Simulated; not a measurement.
# Ni2C2O6, PBE +U: a self-consistent calculation at fixed positions

Program: an electronic-structure code (development build), plane waves with its own PAW datasets. The cell matches entry 9007712 of the Crystallography Open Database, at 0.963 times its volume per atom.

## Input

Lengths are in Å, energies in eV and positions fractional. Keys for the starting density, mixing and convergence are left out.

```yaml
crystal:
  lattice:
    - [2.27707313, 1.31466571, 4.85037266]
    - [-2.27707313, 1.31466571, 4.85037266]
    - [0.0, -2.62934129, 4.85037266]
  atoms:
    - { symbol: Ni, position: [0.0, 0.0, 0.0] }
    - { symbol: Ni, position: [0.5, 0.5, 0.5] }
    - { symbol: C, position: [0.25, 0.25, 0.25] }
    - { symbol: C, position: [0.75, 0.75, 0.75] }
    - { symbol: O, position: [0.9701, 0.25, 0.5299] }
    - { symbol: O, position: [0.5299, 0.9701, 0.25] }
    - { symbol: O, position: [0.25, 0.5299, 0.9701] }
    - { symbol: O, position: [0.0299, 0.75, 0.4701] }
    - { symbol: O, position: [0.4701, 0.0299, 0.75] }
    - { symbol: O, position: [0.75, 0.4701, 0.0299] }
  symmetry: { detect: false, time_reversal: true }
kpoints:
  mp_grid: { grid: [5, 5, 5], shift: [0.5, 0.5, 0.5] }
magnetization:
  spin_polarized: true
scf:
  occupations: { method: fermi_dirac }
  lower_state_search: "off"
hamiltonian:
  pseudopotentials: { kind: paw }
  xc: pbe
  hubbard:
    projectors: all-electron-ortho-atomic
    sites: [{ species: Ni, l: d, u_eff: 1.1 }]
basis:
  ecutwfc: 420
```

## Result

- Free energy: -15581.5892 eV per cell, -1558.1589 eV per atom (its zero depends on the PAW datasets)
- Energy extrapolated to zero smearing: -15581.5892 eV per cell
- Valence electrons: 80
- k-points at the start of the run: 63
- Spin: collinear
- Total spin moment of the cell: about 0.0 μB

Electrons near each atom are the smooth valence density's integral over a sphere (radii in Å: Ni 1.38, C 1.06, O 0.95). The spheres may overlap, only waves up to 11 Å⁻¹ are summed, and the values aren't ionic charges. The spin moments are the program's own, from other spheres that don't overlap.

| Atom | Electrons | Spin moment, μB |
|---|---|---|
| Ni 1 | 17.63 | -1.58 |
| Ni 2 | 17.63 | 1.58 |
| C 3 | 6.11 | 0.00 |
| C 4 | 6.11 | 0.00 |
| O 5 | 6.02 | 0.00 |
| O 6 | 6.02 | 0.00 |
| O 7 | 6.02 | 0.00 |
| O 8 | 6.02 | 0.00 |
| O 9 | 6.02 | 0.00 |
| O 10 | 6.02 | 0.00 |

Long-wave Fourier components of the smooth valence density, as its integral over the cell times exp(-iG·r), in electrons:

| h k l | d, Å | Re | Im |
|---|---|---|---|
| 1 0 1 | 3.467 | 17.9 | 0.00 |
| 0 1 1 | 3.467 | 17.9 | 0.00 |
| 1 1 0 | 3.467 | 17.9 | 0.00 |
| 1 1 2 | 2.674 | 34.0 | 0.00 |
| 2 1 1 | 2.674 | 34.0 | 0.00 |
| 1 2 1 | 2.674 | 34.0 | 0.00 |
| 2 2 2 | 2.425 | -1.76 | 0.00 |
| 0 1 -1 | 2.277 | 16.6 | 0.00 |
| 1 0 -1 | 2.277 | 16.6 | 0.00 |
| 1 -1 0 | 2.277 | 16.6 | 0.00 |
| 1 0 2 | 2.061 | 14.7 | 0.00 |
| 0 1 2 | 2.061 | -14.7 | 0.00 |
| 2 0 1 | 2.061 | -14.7 | 0.00 |
| 0 2 1 | 2.061 | 14.7 | 0.00 |

This state isn't known to be the ground state.
